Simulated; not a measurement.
# InNa2, r2SCAN: a self-consistent calculation at fixed positions

Program: an electronic-structure code (development build), plane waves with its own PAW datasets. The cell is a crystal's, with a point defect. It was generated, and needn't be a real material.

## Input

Lengths are in Å, energies in eV and positions fractional. Keys for the starting density, mixing and convergence are left out.

```yaml
crystal:
  lattice:
    - [-0.000329, 3.586603, 3.578442]
    - [3.589204, 0.004078, 3.574035]
    - [3.634788, 3.62778, -0.041506]
  atoms:
    - { symbol: In, position: [0.660081, 0.814832, 0.789094] }
    - { symbol: Na, position: [0.997131, 0.021599, 0.99879] }
    - { symbol: Na, position: [0.199877, 0.274635, 0.247975] }
kpoints:
  mp_grid: { grid: [4, 4, 4], shift: [0.5, 0.5, 0.0] }
magnetization:
  spin_polarized: false
scf:
  occupations: { method: fermi_dirac }
  lower_state_search: "off"
hamiltonian:
  pseudopotentials: { kind: paw }
  xc: r2scan
basis:
  ecutwfc: 500
```

## Result

- Free energy: -8588.4219 eV per cell, -2862.8073 eV per atom (its zero depends on the PAW datasets)
- Energy extrapolated to zero smearing: -8588.3918 eV per cell
- Valence electrons: 31
- k-points at the start of the run: 32
- Spin: not polarised

Electrons near each atom are the smooth valence density's integral over a sphere (radii in Å: In 1.40, Na 1.40). The spheres may overlap, only waves up to 11 Å⁻¹ are summed, and the values aren't ionic charges.

| Atom | Electrons |
|---|---|
| In 1 | 11.38 |
| Na 2 | 8.36 |
| Na 3 | 8.23 |

Long-wave Fourier components of the smooth valence density, as its integral over the cell times exp(-iG·r), in electrons:

| h k l | d, Å | Re | Im |
|---|---|---|---|
| 0 0 1 | 4.212 | 9.83 | 1.95 |
| 1 0 0 | 4.148 | 4.53 | 1.11 |
| 1 1 1 | 4.148 | 5.20 | -3.01 |
| 0 1 0 | 4.141 | 9.92 | 0.44 |
| 0 1 1 | 3.612 | -6.85 | 5.37 |
| 1 0 1 | 3.605 | -7.83 | -4.82 |
| 1 1 0 | 3.597 | -8.46 | -3.31 |
| 1 1 2 | 2.567 | 18.4 | -1.62 |
| 1 0 -1 | 2.565 | 16.5 | 6.59 |
| 0 1 -1 | 2.559 | 18.6 | -2.95 |
| 1 -1 0 | 2.536 | 15.1 | 9.01 |
| 2 1 1 | 2.533 | 17.2 | 5.25 |
| 1 2 1 | 2.533 | 17.7 | -4.42 |
| 0 1 2 | 2.194 | 2.16 | 1.64 |

This state isn't known to be the ground state.
